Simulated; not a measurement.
# Dy4Ga4Pt4, BLYP: a self-consistent calculation at fixed positions

Program: an electronic-structure code (development build), plane waves with its own PAW datasets. The cell is a known structure type with other elements put in, at an estimated volume. It was generated, and needn't be a real material.

## Input

Lengths are in Å, energies in eV and positions fractional. Keys for the starting density, mixing and convergence are left out.

```yaml
crystal:
  lattice:
    - [7.164867, 0.0, 0.0]
    - [0.0, 4.417204, 0.0]
    - [0.0, 0.0, 7.574772]
  atoms:
    - { symbol: Dy, position: [0.0088, 0.25, 0.6911] }
    - { symbol: Dy, position: [0.4912, 0.75, 0.1911] }
    - { symbol: Dy, position: [0.5088, 0.25, 0.8089] }
    - { symbol: Dy, position: [0.9912, 0.75, 0.3089] }
    - { symbol: Ga, position: [0.1704, 0.25, 0.0788] }
    - { symbol: Ga, position: [0.3296, 0.75, 0.5788] }
    - { symbol: Ga, position: [0.6704, 0.25, 0.4212] }
    - { symbol: Ga, position: [0.8296, 0.75, 0.9212] }
    - { symbol: Pt, position: [0.2983, 0.25, 0.4014] }
    - { symbol: Pt, position: [0.2017, 0.75, 0.9014] }
    - { symbol: Pt, position: [0.7983, 0.25, 0.0986] }
    - { symbol: Pt, position: [0.7017, 0.75, 0.5986] }
kpoints:
  mp_grid: { grid: [3, 4, 3], shift: [0.5, 0.0, 0.5] }
magnetization:
  spin_polarized: false
scf:
  occupations: { method: fermi_dirac }
  lower_state_search: "off"
hamiltonian:
  pseudopotentials: { kind: paw }
  xc: blyp
basis:
  ecutwfc: 420
```

## Result

- Free energy: -107875.8602 eV per cell, -8989.6550 eV per atom (its zero depends on the PAW datasets)
- Energy extrapolated to zero smearing: -107874.4906 eV per cell
- Valence electrons: 204
- k-points at the start of the run: 12
- Spin: not polarised

Electrons near each atom are the smooth valence density's integral over a sphere (radii in Å: Dy 1.40, Ga 1.40, Pt 1.40). The spheres may overlap, only waves up to 11 Å⁻¹ are summed, and the values aren't ionic charges.

| Atom | Electrons |
|---|---|
| Dy 1 | 17.98 |
| Dy 2 | 17.98 |
| Dy 3 | 17.98 |
| Dy 4 | 17.98 |
| Ga 5 | 12.25 |
| Ga 6 | 12.25 |
| Ga 7 | 12.25 |
| Ga 8 | 12.25 |
| Pt 9 | 17.12 |
| Pt 10 | 17.12 |
| Pt 11 | 17.12 |
| Pt 12 | 17.12 |

Long-wave Fourier components of the smooth valence density, as its integral over the cell times exp(-iG·r), in electrons:

| h k l | d, Å | Re | Im |
|---|---|---|---|
| 1 0 1 | 5.205 | 9.72 | 0.00 |
| 1 0 -1 | 5.205 | 9.72 | 0.00 |
| 0 1 1 | 3.816 | 4.87 | 0.00 |
| 0 1 -1 | 3.816 | -4.87 | 0.00 |
| 0 0 2 | 3.787 | -3.98 | 0.00 |
| 2 0 0 | 3.582 | -6.61 | 0.00 |
| 1 1 1 | 3.368 | 8.63 | 0.00 |
| 1 1 -1 | 3.368 | 8.63 | 0.00 |
| 1 -1 1 | 3.368 | -8.63 | 0.00 |
| 1 -1 -1 | 3.368 | -8.63 | 0.00 |
| 1 0 2 | 3.348 | 13.0 | 0.00 |
| 1 0 -2 | 3.348 | -13.0 | 0.00 |
| 2 0 1 | 3.239 | 5.76 | 0.00 |
| 2 0 -1 | 3.239 | -5.76 | 0.00 |

A later search on this cell and these settings reached a state 1.5 meV per atom lower, so the state above isn't the ground state.
